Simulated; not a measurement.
# Au2InLu, PBE: a self-consistent calculation at fixed positions

Program: an electronic-structure code (development build), plane waves with its own PAW datasets. The cell is disordered. It was generated, and needn't be a real material.

## Input

Lengths are in Å, energies in eV and positions fractional. Keys for the starting density, mixing and convergence are left out.

```yaml
crystal:
  lattice:
    - [4.934184, 0.502884, -0.709869]
    - [-0.344184, 4.233783, 0.670382]
    - [-0.531116, 0.529375, 4.02119]
  atoms:
    - { symbol: Au, position: [0.658866, 0.114544, 0.205501] }
    - { symbol: Au, position: [0.981839, 0.238121, 0.742398] }
    - { symbol: In, position: [0.877077, 0.657646, 0.045332] }
    - { symbol: Lu, position: [0.428708, 0.536754, 0.503688] }
kpoints:
  mp_grid: { grid: [4, 5, 5], shift: [0.5, 0.5, 0.0] }
magnetization:
  spin_polarized: false
scf:
  occupations: { method: fermi_dirac }
  lower_state_search: "off"
hamiltonian:
  pseudopotentials: { kind: paw }
  xc: pbe
basis:
  ecutwfc: 420
```

## Result

- Free energy: -46628.4450 eV per cell, -11657.1112 eV per atom (its zero depends on the PAW datasets)
- Energy extrapolated to zero smearing: -46628.4119 eV per cell
- Valence electrons: 76
- k-points at the start of the run: 50
- Spin: not polarised

Electrons near each atom are the smooth valence density's integral over a sphere (radii in Å: Au 1.40, In 1.40, Lu 1.40). The spheres may overlap, only waves up to 11 Å⁻¹ are summed, and the values aren't ionic charges.

| Atom | Electrons |
|---|---|
| Au 1 | 18.22 |
| Au 2 | 18.16 |
| In 3 | 11.97 |
| Lu 4 | 23.02 |

Long-wave Fourier components of the smooth valence density, as its integral over the cell times exp(-iG·r), in electrons:

| h k l | d, Å | Re | Im |
|---|---|---|---|
| 1 0 0 | 4.831 | -4.64 | 12.9 |
| 0 1 0 | 4.102 | -12.6 | -11.6 |
| 0 0 1 | 3.773 | -7.44 | -1.56 |
| 1 0 -1 | 3.450 | 8.96 | -1.14 |
| 0 1 1 | 3.318 | 22.4 | -6.67 |
| 1 1 0 | 3.254 | 13.7 | 5.70 |
| 1 -1 0 | 3.013 | 3.10 | 18.2 |
| 1 -1 -1 | 2.982 | -4.16 | -27.7 |
| 1 0 1 | 2.652 | 25.4 | 27.6 |
| 1 1 1 | 2.541 | -1.35 | 3.72 |
| 0 1 -1 | 2.436 | 8.50 | 5.75 |
| 2 0 0 | 2.416 | 14.7 | 11.2 |
| 1 1 -1 | 2.394 | -37.7 | -1.42 |
| 2 0 -1 | 2.335 | -1.91 | -20.3 |

This state isn't known to be the ground state.
